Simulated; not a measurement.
# Os10O20, r2SCAN: a self-consistent calculation at fixed positions

Program: an electronic-structure code (development build), plane waves with its own PAW datasets. The cell is a slab in vacuum. It was generated, and needn't be a real material.

## Input

Lengths are in Å, energies in eV and positions fractional. Keys for the starting density, mixing and convergence are left out.

```yaml
crystal:
  lattice:
    - [4.447481, 0.0, 0.0]
    - [0.020041, -4.438904, 0.0]
    - [0.0, 0.0, 31.28129002]
  atoms:
    - { symbol: Os, position: [0.991209, 0.009482, 0.32655006] }
    - { symbol: Os, position: [0.9893, 0.980169, 0.42541107] }
    - { symbol: Os, position: [0.966987, 0.006214, 0.52455456] }
    - { symbol: Os, position: [0.95809, 0.021209, 0.62504871] }
    - { symbol: Os, position: [0.934114, 0.976712, 0.72827208] }
    - { symbol: Os, position: [0.48292, 0.496472, 0.27172792] }
    - { symbol: Os, position: [0.493768, 0.481629, 0.374761] }
    - { symbol: Os, position: [0.467256, 0.513338, 0.47370659] }
    - { symbol: Os, position: [0.446256, 0.522162, 0.57857578] }
    - { symbol: Os, position: [0.437706, 0.47225, 0.6730203] }
    - { symbol: O, position: [0.320605, 0.288959, 0.32388427] }
    - { symbol: O, position: [0.299935, 0.307953, 0.42378555] }
    - { symbol: O, position: [0.284592, 0.331549, 0.52248248] }
    - { symbol: O, position: [0.28008, 0.337256, 0.62494553] }
    - { symbol: O, position: [0.272611, 0.280864, 0.72319506] }
    - { symbol: O, position: [0.808429, 0.165927, 0.27876115] }
    - { symbol: O, position: [0.790434, 0.192984, 0.36968314] }
    - { symbol: O, position: [0.764602, 0.15661, 0.47394593] }
    - { symbol: O, position: [0.753302, 0.178473, 0.58237741] }
    - { symbol: O, position: [0.764783, 0.180915, 0.67810746] }
    - { symbol: O, position: [0.688328, 0.668398, 0.32403481] }
    - { symbol: O, position: [0.693991, 0.727666, 0.42631856] }
    - { symbol: O, position: [0.677021, 0.661658, 0.52239114] }
    - { symbol: O, position: [0.677632, 0.645945, 0.62120394] }
    - { symbol: O, position: [0.615977, 0.680515, 0.72319506] }
    - { symbol: O, position: [0.155091, 0.807725, 0.27471764] }
    - { symbol: O, position: [0.198707, 0.820586, 0.37244619] }
    - { symbol: O, position: [0.181508, 0.827701, 0.47476461] }
    - { symbol: O, position: [0.146726, 0.821574, 0.57306828] }
    - { symbol: O, position: [0.120861, 0.770303, 0.67793747] }
kpoints:
  mp_grid: { grid: [4, 4, 1], shift: [0.0, 0.0, 0.0] }
magnetization:
  spin_polarized: false
scf:
  occupations: { method: methfessel_paxton, width: 0.0273 }
  lower_state_search: "off"
hamiltonian:
  pseudopotentials: { kind: paw }
  xc: r2scan
efield:
  axis: 3
  dipole_correction: true
  amplitude: 0.07
basis:
  ecutwfc: 500
```

## Result

- Free energy: -125312.4942 eV per cell, -4177.0831 eV per atom (its zero depends on the PAW datasets)
- Energy extrapolated to zero smearing: -125312.4942 eV per cell
- Valence electrons: 280
- k-points at the start of the run: 10
- Spin: not polarised

Electrons near each atom are the smooth valence density's integral over a sphere (radii in Å: Os 1.40, O 0.95). The spheres may overlap, only waves up to 11 Å⁻¹ are summed, and the values aren't ionic charges.

| Atom | Electrons |
|---|---|
| Os 1 | 16.06 |
| Os 2 | 15.95 |
| Os 3 | 15.44 |
| Os 4 | 15.63 |
| Os 5 | 14.91 |
| Os 6 | 14.75 |
| Os 7 | 15.68 |
| Os 8 | 15.75 |
| Os 9 | 16.03 |
| Os 10 | 15.91 |
| O 11 | 5.83 |
| O 12 | 5.88 |
| O 13 | 5.82 |
| O 14 | 6.07 |
| O 15 | 5.66 |
| O 16 | 5.72 |
| O 17 | 5.97 |
| O 18 | 5.84 |
| O 19 | 5.91 |
| O 20 | 5.82 |
| O 21 | 5.77 |
| O 22 | 5.94 |
| O 23 | 5.82 |
| O 24 | 5.92 |
| O 25 | 5.68 |
| O 26 | 5.65 |
| O 27 | 5.88 |
| O 28 | 5.92 |
| O 29 | 5.91 |
| O 30 | 5.78 |

Long-wave Fourier components of the smooth valence density, as its integral over the cell times exp(-iG·r), in electrons:

| h k l | d, Å | Re | Im |
|---|---|---|---|
| 0 0 1 | 31.281 | -177 | -0.17 |
| 0 0 2 | 15.641 | -1.33 | 0.22 |
| 0 0 3 | 10.427 | 59.8 | -0.21 |
| 0 0 4 | 7.820 | -0.74 | 0.46 |
| 0 0 5 | 6.256 | -33.6 | -1.52 |
| 0 0 6 | 5.213 | -0.69 | 3.71 |
| 0 0 7 | 4.469 | 22.7 | -6.27 |
| 1 0 0 | 4.447 | -0.83 | 0.44 |
| 0 1 0 | 4.439 | 0.49 | -0.71 |
| 1 0 1 | 4.403 | -1.22 | 8.42 |
| 1 0 -1 | 4.403 | 2.23 | -6.66 |
| 0 1 1 | 4.395 | -0.39 | 4.61 |
| 0 1 -1 | 4.395 | -0.14 | -5.31 |
| 1 0 2 | 4.278 | -0.73 | -2.60 |

This state isn't known to be the ground state.
